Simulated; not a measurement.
# Sc4Pt4Si4, a composed functional: a self-consistent calculation at fixed positions

Program: an electronic-structure code (development build), plane waves with its own PAW datasets. The cell is a known structure type with other elements put in, at an estimated volume. It was generated, and needn't be a real material.

## Input

Lengths are in Å, energies in eV and positions fractional. Keys for the starting density, mixing and convergence are left out.

```yaml
crystal:
  lattice:
    - [6.615198, 0.0, 0.0]
    - [0.0, 3.938576, 0.0]
    - [0.0, 0.0, 7.590297]
  atoms:
    - { symbol: Sc, position: [0.0264, 0.25, 0.1687] }
    - { symbol: Sc, position: [0.4736, 0.75, 0.6687] }
    - { symbol: Sc, position: [0.5264, 0.25, 0.3313] }
    - { symbol: Sc, position: [0.9736, 0.75, 0.8313] }
    - { symbol: Pt, position: [0.1506, 0.25, 0.5637] }
    - { symbol: Pt, position: [0.3494, 0.75, 0.0637] }
    - { symbol: Pt, position: [0.6506, 0.25, 0.9363] }
    - { symbol: Pt, position: [0.8494, 0.75, 0.4363] }
    - { symbol: Si, position: [0.7706, 0.25, 0.6308] }
    - { symbol: Si, position: [0.7294, 0.75, 0.1308] }
    - { symbol: Si, position: [0.2706, 0.25, 0.8692] }
    - { symbol: Si, position: [0.2294, 0.75, 0.3692] }
kpoints:
  mp_grid: { grid: [3, 5, 3], shift: [0.5, 0.0, 0.5] }
magnetization:
  spin_polarized: false
scf:
  occupations: { method: fermi_dirac }
  lower_state_search: "off"
hamiltonian:
  pseudopotentials: { kind: paw }
  xc: { exchange: { slater: 0.52, b88: 0.48 }, correlation: pbesol }
basis:
  ecutwfc: 420
```

## Result

- Free energy: -60373.7701 eV per cell, -5031.1475 eV per atom (its zero depends on the PAW datasets)
- Energy extrapolated to zero smearing: -60373.6333 eV per cell
- Valence electrons: 132
- k-points at the start of the run: 12
- Spin: not polarised

Electrons near each atom are the smooth valence density's integral over a sphere (radii in Å: Sc 1.40, Pt 1.40, Si 1.40). The spheres may overlap, only waves up to 11 Å⁻¹ are summed, and the values aren't ionic charges.

| Atom | Electrons |
|---|---|
| Sc 1 | 9.63 |
| Sc 2 | 9.63 |
| Sc 3 | 9.63 |
| Sc 4 | 9.63 |
| Pt 5 | 17.16 |
| Pt 6 | 17.16 |
| Pt 7 | 17.16 |
| Pt 8 | 17.16 |
| Si 9 | 3.72 |
| Si 10 | 3.72 |
| Si 11 | 3.72 |
| Si 12 | 3.72 |

Long-wave Fourier components of the smooth valence density, as its integral over the cell times exp(-iG·r), in electrons:

| h k l | d, Å | Re | Im |
|---|---|---|---|
| 1 0 1 | 4.987 | -16.0 | 0.00 |
| 1 0 -1 | 4.987 | -16.0 | 0.00 |
| 0 0 2 | 3.795 | 19.9 | 0.00 |
| 0 1 1 | 3.496 | -1.06 | 0.00 |
| 0 1 -1 | 3.496 | 1.06 | 0.00 |
| 2 0 0 | 3.308 | 5.53 | 0.00 |
| 1 0 2 | 3.292 | -25.9 | 0.00 |
| 1 0 -2 | 3.292 | 25.9 | 0.00 |
| 1 1 1 | 3.091 | 28.0 | 0.00 |
| 1 1 -1 | 3.091 | 28.0 | 0.00 |
| 1 -1 1 | 3.091 | -28.0 | 0.00 |
| 1 -1 -1 | 3.091 | -28.0 | 0.00 |
| 2 0 1 | 3.032 | 8.14 | 0.00 |
| 2 0 -1 | 3.032 | -8.14 | 0.00 |

This state isn't known to be the ground state.
